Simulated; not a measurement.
# Pb2S4N4C4, r2SCAN: a self-consistent calculation at fixed positions

Program: an electronic-structure code (development build), plane waves with its own PAW datasets. The cell is a slab in vacuum. It was generated, and needn't be a real material.

## Input

Lengths are in Å, energies in eV and positions fractional. Keys for the starting density, mixing and convergence are left out.

```yaml
crystal:
  lattice:
    - [5.844638, 0.0, 0.0]
    - [2.132937, 5.400585, 0.0]
    - [0.0, 0.0, 24.32138653]
  atoms:
    - { symbol: Pb, position: [0.897351, 0.119093, 0.41549392] }
    - { symbol: Pb, position: [0.142213, 0.920557, 0.58453908] }
    - { symbol: S, position: [0.769936, 0.659601, 0.38814364] }
    - { symbol: S, position: [0.368274, 0.246049, 0.44205302] }
    - { symbol: S, position: [0.260369, 0.389786, 0.61085069] }
    - { symbol: S, position: [0.682238, 0.790048, 0.55671818] }
    - { symbol: "N", position: [0.286252, 0.834696, 0.34948665] }
    - { symbol: "N", position: [0.185792, 0.735824, 0.48230101] }
    - { symbol: "N", position: [0.756231, 0.206727, 0.65051335] }
    - { symbol: "N", position: [0.848798, 0.310965, 0.51726294] }
    - { symbol: C, position: [0.492816, 0.75613, 0.36536209] }
    - { symbol: C, position: [0.269928, 0.525046, 0.46534762] }
    - { symbol: C, position: [0.554083, 0.28527, 0.63392137] }
    - { symbol: C, position: [0.777404, 0.507891, 0.53350922] }
kpoints:
  mp_grid: { grid: [4, 4, 1], shift: [0.5, 0.0, 0.0] }
magnetization:
  spin_polarized: false
scf:
  occupations: { method: gaussian, width: 0.0123 }
  lower_state_search: "off"
hamiltonian:
  pseudopotentials: { kind: paw }
  xc: r2scan
efield:
  axis: 3
  dipole_correction: true
basis:
  ecutwfc: 500
```

## Result

- Free energy: -30008.9488 eV per cell, -2143.4963 eV per atom (its zero depends on the PAW datasets)
- Energy extrapolated to zero smearing: -30008.9488 eV per cell
- Valence electrons: 88
- k-points at the start of the run: 8
- Spin: not polarised

Electrons near each atom are the smooth valence density's integral over a sphere (radii in Å: Pb 1.40, S 1.32, N 1.02, C 1.06). The spheres may overlap, only waves up to 11 Å⁻¹ are summed, and the values aren't ionic charges.

| Atom | Electrons |
|---|---|
| Pb 1 | 11.72 |
| Pb 2 | 11.72 |
| S 3 | 5.73 |
| S 4 | 5.70 |
| S 5 | 5.56 |
| S 6 | 5.68 |
| N 7 | 5.24 |
| N 8 | 5.23 |
| N 9 | 5.28 |
| N 10 | 5.42 |
| C 11 | 4.85 |
| C 12 | 4.73 |
| C 13 | 4.77 |
| C 14 | 5.00 |

Long-wave Fourier components of the smooth valence density, as its integral over the cell times exp(-iG·r), in electrons:

| h k l | d, Å | Re | Im |
|---|---|---|---|
| 0 0 1 | 24.321 | -72.6 | -0.12 |
| 0 0 2 | 12.161 | 35.9 | 0.14 |
| 0 0 3 | 8.107 | 1.14 | -0.05 |
| 0 0 4 | 6.080 | -21.1 | -0.07 |
| 1 0 0 | 5.436 | 8.32 | -0.65 |
| 0 1 0 | 5.401 | 7.20 | -0.76 |
| 1 0 1 | 5.305 | -8.31 | 1.11 |
| 1 0 -1 | 5.305 | -9.15 | 0.41 |
| 0 1 1 | 5.272 | 2.37 | -0.60 |
| 0 1 -1 | 5.272 | -12.4 | 1.69 |
| 1 0 2 | 4.963 | 6.02 | -1.13 |
| 1 0 -2 | 4.963 | 11.8 | -0.69 |
| 0 1 2 | 4.936 | -6.30 | 1.08 |
| 0 1 -2 | 4.936 | 5.49 | -1.08 |

This state isn't known to be the ground state.
